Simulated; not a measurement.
# Ti2Rh6, PBE: a self-consistent calculation at fixed positions

Program: an electronic-structure code (development build), plane waves with its own PAW datasets. The cell is a known structure type with other elements put in, at an estimated volume. It was generated, and needn't be a real material.

## Input

Lengths are in Å, energies in eV and positions fractional. Keys for the starting density, mixing and convergence are left out.

```yaml
crystal:
  lattice:
    - [5.429386, 0.0, 0.0]
    - [-2.714693, 4.701989, 0.0]
    - [0.0, 0.0, 4.331162]
  atoms:
    - { symbol: Ti, position: [0.3333, 0.6667, 0.25] }
    - { symbol: Ti, position: [0.6666, 0.3333, 0.75] }
    - { symbol: Rh, position: [0.833, 0.666, 0.25] }
    - { symbol: Rh, position: [0.167, 0.833, 0.75] }
    - { symbol: Rh, position: [0.334, 0.167, 0.25] }
    - { symbol: Rh, position: [0.167, 0.334, 0.75] }
    - { symbol: Rh, position: [0.833, 0.167, 0.25] }
    - { symbol: Rh, position: [0.666, 0.833, 0.75] }
kpoints:
  mp_grid: { grid: [4, 4, 4], shift: [0.0, 0.0, 0.0] }
magnetization:
  spin_polarized: false
scf:
  occupations: { method: cold, width: 0.2419 }
  lower_state_search: "off"
hamiltonian:
  pseudopotentials: { kind: paw }
  xc: pbe
basis:
  ecutwfc: 420
```

## Result

- Free energy: -43421.3709 eV per cell, -5427.6714 eV per atom (its zero depends on the PAW datasets)
- Energy extrapolated to zero smearing: -43421.3782 eV per cell
- Valence electrons: 126
- k-points at the start of the run: 21
- Spin: not polarised

Electrons near each atom are the smooth valence density's integral over a sphere (radii in Å: Ti 1.40, Rh 1.40). The spheres may overlap, only waves up to 11 Å⁻¹ are summed, and the values aren't ionic charges.

| Atom | Electrons |
|---|---|
| Ti 1 | 11.21 |
| Ti 2 | 11.21 |
| Rh 3 | 16.51 |
| Rh 4 | 16.50 |
| Rh 5 | 16.50 |
| Rh 6 | 16.51 |
| Rh 7 | 16.50 |
| Rh 8 | 16.50 |

Long-wave Fourier components of the smooth valence density, as the integral over the cell of the density times exp(-iG·r), in electrons:

| h k l | d, Å | Re | Im |
|---|---|---|---|
| 0 1 0 | 4.702 | 4.15 | 0.00 |
| 1 0 0 | 4.702 | 4.15 | 0.00 |
| 1 -1 0 | 4.702 | 4.15 | 0.00 |
| 0 1 1 | 3.186 | -6.34 | 0.00 |
| 0 1 -1 | 3.186 | 6.34 | 0.00 |
| 1 0 1 | 3.186 | 6.35 | 0.00 |
| 1 0 -1 | 3.186 | -6.35 | 0.00 |
| 1 -1 1 | 3.186 | -6.35 | 0.00 |
| 1 -1 -1 | 3.186 | 6.35 | 0.00 |
| 1 1 0 | 2.715 | -6.14 | 0.00 |
| 1 -2 0 | 2.715 | -6.14 | 0.00 |
| 2 -1 0 | 2.715 | -6.14 | 0.01 |
| 0 2 0 | 2.351 | -30.7 | 0.00 |
| 2 0 0 | 2.351 | -30.7 | 0.00 |

This state isn't known to be the ground state.
